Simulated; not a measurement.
# Sr2La2Ti2O8, r2SCAN: a self-consistent calculation at fixed positions

Program: an electronic-structure code (development build), plane waves with its own PAW datasets. The cell is a known structure type with other elements put in, at an estimated volume. It was generated, and needn't be a real material.

## Input

Lengths are in Å, energies in eV and positions fractional. Keys for the starting density, mixing and convergence are left out.

```yaml
crystal:
  lattice:
    - [3.75113269, 0.0, 0.0]
    - [0.0, 3.75113269, 0.0]
    - [0.0, 0.0, 13.15247458]
  atoms:
    - { symbol: Sr, position: [0.25, 0.25, 0.595] }
    - { symbol: Sr, position: [0.75, 0.75, 0.405] }
    - { symbol: La, position: [0.25, 0.25, 0.89446] }
    - { symbol: La, position: [0.75, 0.75, 0.10554] }
    - { symbol: Ti, position: [0.75, 0.75, 0.74203] }
    - { symbol: Ti, position: [0.25, 0.25, 0.25797] }
    - { symbol: O, position: [0.75, 0.25, 0.7723] }
    - { symbol: O, position: [0.25, 0.75, 0.7723] }
    - { symbol: O, position: [0.25, 0.75, 0.2277] }
    - { symbol: O, position: [0.75, 0.25, 0.2277] }
    - { symbol: O, position: [0.25, 0.25, 0.3897] }
    - { symbol: O, position: [0.75, 0.75, 0.6103] }
    - { symbol: O, position: [0.25, 0.25, 0.0681] }
    - { symbol: O, position: [0.75, 0.75, 0.9319] }
kpoints:
  mp_grid: { grid: [5, 5, 2], shift: [0.5, 0.5, 0.0] }
magnetization:
  spin_polarized: false
scf:
  occupations: { method: cold, width: 0.0336 }
  lower_state_search: "off"
hamiltonian:
  pseudopotentials: { kind: paw }
  xc: r2scan
basis:
  ecutwfc: 500
```

## Result

- Free energy: -29221.2307 eV per cell, -2087.2308 eV per atom (its zero depends on the PAW datasets)
- Energy extrapolated to zero smearing: -29221.2308 eV per cell
- Valence electrons: 114
- k-points at the start of the run: 12
- Spin: not polarised

Electrons near each atom are the smooth valence density's integral over a sphere (radii in Å: Sr 1.40, La 1.40, Ti 1.40, O 0.95). The spheres may overlap, only waves up to 11 Å⁻¹ are summed, and the values aren't ionic charges.

| Atom | Electrons |
|---|---|
| Sr 1 | 8.14 |
| Sr 2 | 8.14 |
| La 3 | 8.31 |
| La 4 | 8.31 |
| Ti 5 | 12.67 |
| Ti 6 | 12.67 |
| O 7 | 5.85 |
| O 8 | 5.85 |
| O 9 | 5.85 |
| O 10 | 5.85 |
| O 11 | 5.79 |
| O 12 | 5.79 |
| O 13 | 5.70 |
| O 14 | 5.70 |

Long-wave Fourier components of the smooth valence density, as the integral over the cell of the density times exp(-iG·r), in electrons:

| h k l | d, Å | Re | Im |
|---|---|---|---|
| 0 0 1 | 13.152 | 4.45 | 0.00 |
| 0 0 2 | 6.576 | -23.1 | 0.00 |
| 0 0 3 | 4.384 | -0.22 | 0.00 |
| 0 1 1 | 3.607 | -14.1 | 0.00 |
| 0 1 -1 | 3.607 | 14.1 | 0.00 |
| 1 0 1 | 3.607 | -14.1 | 0.00 |
| 1 0 -1 | 3.607 | 14.1 | 0.00 |
| 0 0 4 | 3.288 | 5.41 | 0.00 |
| 0 1 2 | 3.258 | 3.18 | 0.00 |
| 0 1 -2 | 3.258 | -3.18 | 0.00 |
| 1 0 2 | 3.258 | 3.18 | 0.00 |
| 1 0 -2 | 3.258 | -3.18 | 0.00 |
| 0 1 3 | 2.850 | 12.9 | 0.00 |
| 0 1 -3 | 2.850 | -12.9 | 0.00 |

This state isn't known to be the ground state.
